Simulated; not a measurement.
# F6FeNb, r2SCAN: a self-consistent calculation at fixed positions

Program: an electronic-structure code (development build), plane waves with its own PAW datasets. The cell matches entry 1000244 of the Crystallography Open Database, at 0.985 times its volume per atom.

## Input

Lengths are in Å, energies in eV and positions fractional. Keys for the starting density, mixing and convergence are left out.

```yaml
crystal:
  lattice:
    - [2.68358835, 1.54936905, 4.69160813]
    - [-2.68358835, 1.54936905, 4.69160813]
    - [0.0, -3.0987381, 4.69160813]
  atoms:
    - { symbol: F, position: [0.3557, 0.1713, 0.7379] }
    - { symbol: F, position: [0.7379, 0.3557, 0.1713] }
    - { symbol: F, position: [0.1713, 0.7379, 0.3557] }
    - { symbol: F, position: [0.6443, 0.8287, 0.2621] }
    - { symbol: F, position: [0.2621, 0.6443, 0.8287] }
    - { symbol: F, position: [0.8287, 0.2621, 0.6443] }
    - { symbol: Fe, position: [0.0, 0.0, 0.0] }
    - { symbol: Nb, position: [0.5, 0.5, 0.5] }
kpoints:
  mp_grid: { grid: [4, 4, 4], shift: [0.5, 0.5, 0.5] }
magnetization:
  spin_polarized: false
scf:
  occupations: { method: gaussian, width: 0.0277 }
  lower_state_search: "off"
hamiltonian:
  pseudopotentials: { kind: paw }
  xc: r2scan
basis:
  ecutwfc: 500
```

## Result

- Free energy: -13911.2399 eV per cell, -1738.9050 eV per atom (its zero depends on the PAW datasets)
- Energy extrapolated to zero smearing: -13911.2379 eV per cell
- Valence electrons: 71
- k-points at the start of the run: 12
- Spin: not polarised

Electrons near each atom are the smooth valence density's integral over a sphere (radii in Å: F 0.96, Fe 1.40, Nb 1.40). The spheres may overlap, only waves up to 11 Å⁻¹ are summed, and the values aren't ionic charges.

| Atom | Electrons |
|---|---|
| F 1 | 6.79 |
| F 2 | 6.79 |
| F 3 | 6.79 |
| F 4 | 6.79 |
| F 5 | 6.79 |
| F 6 | 6.79 |
| Fe 7 | 15.32 |
| Nb 8 | 12.40 |

Long-wave Fourier components of the smooth valence density, as its integral over the cell times exp(-iG·r), in electrons:

| h k l | d, Å | Re | Im |
|---|---|---|---|
| 1 1 1 | 4.692 | 0.70 | 0.00 |
| 1 0 0 | 4.414 | 1.63 | 0.00 |
| 0 0 1 | 4.414 | 1.63 | 0.00 |
| 0 1 0 | 4.414 | 1.63 | 0.00 |
| 1 0 1 | 3.878 | 29.3 | 0.00 |
| 1 1 0 | 3.878 | 29.3 | 0.00 |
| 0 1 1 | 3.878 | 29.3 | 0.00 |
| 2 1 1 | 2.805 | 10.3 | 0.00 |
| 1 1 2 | 2.805 | 10.3 | 0.00 |
| 1 2 1 | 2.805 | 10.3 | 0.00 |
| 0 1 -1 | 2.684 | 3.69 | 0.00 |
| 1 0 -1 | 2.684 | 3.69 | 0.00 |
| 1 -1 0 | 2.684 | 3.69 | 0.00 |
| 2 1 2 | 2.408 | 5.71 | 0.00 |

This state isn't known to be the ground state.
